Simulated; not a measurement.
# Cs4Fe2F12Na2, r2SCAN: a self-consistent calculation at fixed positions

Program: an electronic-structure code (development build), plane waves with its own PAW datasets. The cell is disordered. It was generated, and needn't be a real material.

## Input

Lengths are in Å, energies in eV and positions fractional. Keys for the starting density, mixing and convergence are left out.

```yaml
crystal:
  lattice:
    - [7.217032, 0.932663, 1.875743]
    - [-0.567014, 6.670023, -0.02666]
    - [-0.053219, -0.082124, 7.061652]
  atoms:
    - { symbol: Cs, position: [0.218181, 0.654782, 0.462381], spin: 0.0 }
    - { symbol: Cs, position: [0.992633, 0.153075, 0.353957], spin: 0.0 }
    - { symbol: Cs, position: [0.501513, 0.035505, 0.13886], spin: 0.0 }
    - { symbol: Cs, position: [0.497362, 0.248404, 0.646737], spin: 0.0 }
    - { symbol: Fe, position: [0.797698, 0.57254, 0.541926], spin: 4.0 }
    - { symbol: Fe, position: [0.248467, 0.902913, 0.853025], spin: 4.0 }
    - { symbol: F, position: [0.762253, 0.86537, 0.301584], spin: 0.0 }
    - { symbol: F, position: [0.54337, 0.687379, 0.687215], spin: 0.0 }
    - { symbol: F, position: [0.840679, 0.589162, 0.924935], spin: 0.0 }
    - { symbol: F, position: [0.892328, 0.857276, 0.618463], spin: 0.0 }
    - { symbol: F, position: [0.08534, 0.421339, 0.820052], spin: 0.0 }
    - { symbol: F, position: [0.781053, 0.759774, 0.091511], spin: 0.0 }
    - { symbol: F, position: [0.014581, 0.810881, 0.042422], spin: 0.0 }
    - { symbol: F, position: [0.577653, 0.751319, 0.3854], spin: 0.0 }
    - { symbol: F, position: [0.436584, 0.538514, 0.105822], spin: 0.0 }
    - { symbol: F, position: [0.63082, 0.737435, 0.867779], spin: 0.0 }
    - { symbol: F, position: [0.972553, 0.752523, 0.807418], spin: 0.0 }
    - { symbol: F, position: [0.200239, 0.048926, 0.607041], spin: 0.0 }
    - { symbol: Na, position: [0.688449, 0.466194, 0.217281], spin: 0.0 }
    - { symbol: Na, position: [0.92283, 0.088606, 0.844114], spin: 0.0 }
kpoints:
  mp_grid: { grid: [3, 3, 3], shift: [0.5, 0.0, 0.0] }
magnetization:
  spin_polarized: true
scf:
  occupations: { method: gaussian, width: 0.167 }
hamiltonian:
  pseudopotentials: { kind: paw }
  xc: r2scan
basis:
  ecutwfc: 500
```

## Result

- Free energy: -44388.8913 eV per cell, -2219.4446 eV per atom (its zero depends on the PAW datasets)
- Energy extrapolated to zero smearing: -44388.8213 eV per cell
- Valence electrons: 170
- k-points at the start of the run: 14
- Spin: collinear
- Total spin moment of the cell: about 11.0 μB

Electrons near each atom are the smooth valence density's integral over a sphere (radii in Å: Cs 1.40, Fe 1.40, F 0.96, Na 1.40). The spheres may overlap, only waves up to 11 Å⁻¹ are summed, and the values aren't ionic charges. The spin moments are the program's own, from other spheres that don't overlap.

| Atom | Electrons | Spin moment, μB |
|---|---|---|
| Cs 1 | 6.76 | 0.02 |
| Cs 2 | 6.73 | 0.05 |
| Cs 3 | 6.72 | -0.01 |
| Cs 4 | 6.71 | 0.02 |
| Fe 5 | 15.04 | 3.16 |
| Fe 6 | 15.01 | 3.02 |
| F 7 | 6.77 | 0.33 |
| F 8 | 6.72 | 0.38 |
| F 9 | 6.72 | 0.36 |
| F 10 | 6.76 | 0.17 |
| F 11 | 6.66 | 0.01 |
| F 12 | 6.76 | 0.29 |
| F 13 | 6.74 | 0.14 |
| F 14 | 6.76 | 0.32 |
| F 15 | 6.69 | 0.00 |
| F 16 | 6.66 | 0.52 |
| F 17 | 6.72 | 0.59 |
| F 18 | 6.74 | 0.03 |
| Na 19 | 8.47 | 0.01 |
| Na 20 | 8.33 | 0.00 |

Long-wave Fourier components of the smooth valence density, as the integral over the cell of the density times exp(-iG·r), in electrons:

| h k l | d, Å | Re | Im |
|---|---|---|---|
| 1 0 0 | 7.286 | 11.8 | 25.0 |
| 0 0 1 | 6.852 | 3.33 | 22.4 |
| 0 1 0 | 6.686 | 1.11 | 50.0 |
| 1 0 1 | 5.731 | 19.0 | 12.1 |
| 1 1 0 | 5.044 | -8.71 | -21.6 |
| 0 1 -1 | 4.848 | 14.3 | -1.10 |
| 1 -1 0 | 4.816 | 30.4 | -23.6 |
| 0 1 1 | 4.725 | -0.27 | 14.9 |
| 1 0 -1 | 4.480 | -12.5 | -23.8 |
| 1 1 1 | 4.384 | 12.5 | 6.71 |
| 1 -1 1 | 4.319 | 10.8 | -5.12 |
| 1 1 -1 | 3.802 | -2.20 | 8.61 |
| 1 -1 -1 | 3.646 | -15.9 | 0.73 |
| 2 0 0 | 3.643 | -5.79 | 3.05 |

This state isn't known to be the ground state.
